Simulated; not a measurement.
# Cs2SnCl6, r2SCAN: a self-consistent calculation at fixed positions

Program: an electronic-structure code (development build), plane waves with its own PAW datasets. The cell is disordered. It was generated, and needn't be a real material.

## Input

Lengths are in Å, energies in eV and positions fractional. Keys for the starting density, mixing and convergence are left out.

```yaml
crystal:
  lattice:
    - [7.043893, -0.155296, 1.688251]
    - [1.144387, 6.155381, -0.865222]
    - [-1.032446, -0.72203, 6.700055]
  atoms:
    - { symbol: Cs, position: [0.103602, 0.323378, 0.696823] }
    - { symbol: Cs, position: [0.763351, 0.796038, 0.43869] }
    - { symbol: Sn, position: [0.047423, 0.921014, 0.008648] }
    - { symbol: Cl, position: [0.727591, 0.23345, 0.206305] }
    - { symbol: Cl, position: [0.425607, 0.543194, 0.083637] }
    - { symbol: Cl, position: [0.414867, 0.955441, 0.861399] }
    - { symbol: Cl, position: [0.694421, 0.6982, 0.921334] }
    - { symbol: Cl, position: [0.354816, 0.968199, 0.241596] }
    - { symbol: Cl, position: [0.294667, 0.697839, 0.466624] }
kpoints:
  mp_grid: { grid: [3, 3, 3], shift: [0.0, 0.5, 0.5] }
magnetization:
  spin_polarized: false
scf:
  occupations: { method: fermi_dirac }
  lower_state_search: "off"
hamiltonian:
  pseudopotentials: { kind: paw }
  xc: r2scan
basis:
  ecutwfc: 500
```

## Result

- Free energy: -23917.7763 eV per cell, -2657.5307 eV per atom (its zero depends on the PAW datasets)
- Energy extrapolated to zero smearing: -23917.6712 eV per cell
- Valence electrons: 74
- k-points at the start of the run: 14
- Spin: not polarised

Electrons near each atom are the smooth valence density's integral over a sphere (radii in Å: Cs 1.40, Sn 1.40, Cl 1.28). The spheres may overlap, only waves up to 11 Å⁻¹ are summed, and the values aren't ionic charges.

| Atom | Electrons |
|---|---|
| Cs 1 | 6.68 |
| Cs 2 | 6.68 |
| Sn 3 | 11.87 |
| Cl 4 | 6.14 |
| Cl 5 | 6.11 |
| Cl 6 | 6.14 |
| Cl 7 | 6.18 |
| Cl 8 | 6.17 |
| Cl 9 | 6.11 |

Long-wave Fourier components of the smooth valence density, as the integral over the cell of the density times exp(-iG·r), in electrons:

| h k l | d, Å | Re | Im |
|---|---|---|---|
| 1 0 0 | 7.136 | -1.73 | -5.66 |
| 0 0 1 | 6.524 | 14.0 | -5.56 |
| 0 1 0 | 6.024 | 11.7 | 15.7 |
| 0 1 -1 | 5.208 | 7.33 | 5.43 |
| 1 0 1 | 5.137 | 4.33 | 5.77 |
| 1 1 0 | 4.991 | 5.91 | -7.90 |
| 1 0 -1 | 4.547 | -2.50 | -5.59 |
| 1 -1 0 | 4.294 | 3.92 | 0.07 |
| 1 1 -1 | 4.276 | 6.12 | 10.3 |
| 1 -1 1 | 4.141 | 4.53 | -5.59 |
| 0 1 1 | 3.916 | 7.85 | -0.56 |
| 1 1 1 | 3.712 | 13.4 | -14.8 |
| 2 0 0 | 3.568 | -3.32 | 1.53 |
| 2 0 1 | 3.305 | 19.3 | 2.55 |

This state isn't known to be the ground state.
